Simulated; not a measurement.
# O2H2Na2, PBE: a self-consistent calculation at fixed positions

Program: an electronic-structure code (development build), plane waves with its own PAW datasets. The cell is strained, with displaced atoms. It was generated, and needn't be a real material.

## Input

Lengths are in Å, energies in eV and positions fractional. Keys for the starting density, mixing and convergence are left out.

```yaml
crystal:
  lattice:
    - [3.370899, 0.009289, 0.004449]
    - [0.009567, 3.460354, -0.005652]
    - [1.29297, -0.005838, 5.778602]
  atoms:
    - { symbol: O, position: [0.156474, 0.255383, 0.247485] }
    - { symbol: O, position: [0.762023, 0.731463, 0.77156] }
    - { symbol: H, position: [0.077472, 0.231817, 0.389911] }
    - { symbol: H, position: [0.919484, 0.752057, 0.610247] }
    - { symbol: Na, position: [0.319426, 0.273696, 0.810055] }
    - { symbol: Na, position: [0.671993, 0.759169, 0.189218] }
kpoints:
  mp_grid: { grid: [6, 5, 3], shift: [0.5, 0.0, 0.5] }
magnetization:
  spin_polarized: false
scf:
  occupations: { method: fermi_dirac, width: 0.0502 }
  lower_state_search: "off"
hamiltonian:
  pseudopotentials: { kind: paw }
  xc: pbe
basis:
  ecutwfc: 420
```

## Result

- Free energy: -4141.6421 eV per cell, -690.2737 eV per atom (its zero depends on the PAW datasets)
- Energy extrapolated to zero smearing: -4141.6421 eV per cell
- Valence electrons: 32
- k-points at the start of the run: 45
- Spin: not polarised

Electrons near each atom are the smooth valence density's integral over a sphere (radii in Å: O 0.95, H 0.66, Na 1.40). The spheres may overlap, only waves up to 11 Å⁻¹ are summed, and the values aren't ionic charges.

| Atom | Electrons |
|---|---|
| O 1 | 5.95 |
| O 2 | 5.80 |
| H 3 | 1.51 |
| H 4 | 1.02 |
| Na 5 | 8.42 |
| Na 6 | 8.36 |

Long-wave Fourier components of the smooth valence density, as its integral over the cell times exp(-iG·r), in electrons:

| h k l | d, Å | Re | Im |
|---|---|---|---|
| 0 0 1 | 5.777 | 5.66 | -0.07 |
| 0 1 0 | 3.460 | -1.32 | 0.00 |
| 1 0 0 | 3.288 | -2.11 | 0.65 |
| 1 0 1 | 3.173 | -0.57 | -1.48 |
| 0 1 -1 | 2.973 | -2.83 | 2.27 |
| 0 1 1 | 2.964 | 2.21 | -1.09 |
| 0 0 2 | 2.888 | -18.4 | 1.03 |
| 1 0 -1 | 2.621 | -5.18 | 2.20 |
| 1 0 2 | 2.454 | 8.44 | -0.04 |
| 1 1 0 | 2.391 | -17.8 | -1.38 |
| 1 -1 0 | 2.377 | 18.0 | 2.87 |
| 1 1 1 | 2.344 | -11.7 | 0.16 |
| 1 -1 1 | 2.334 | 11.8 | 1.57 |
| 0 1 -2 | 2.221 | -6.74 | 1.06 |

This state isn't known to be the ground state.
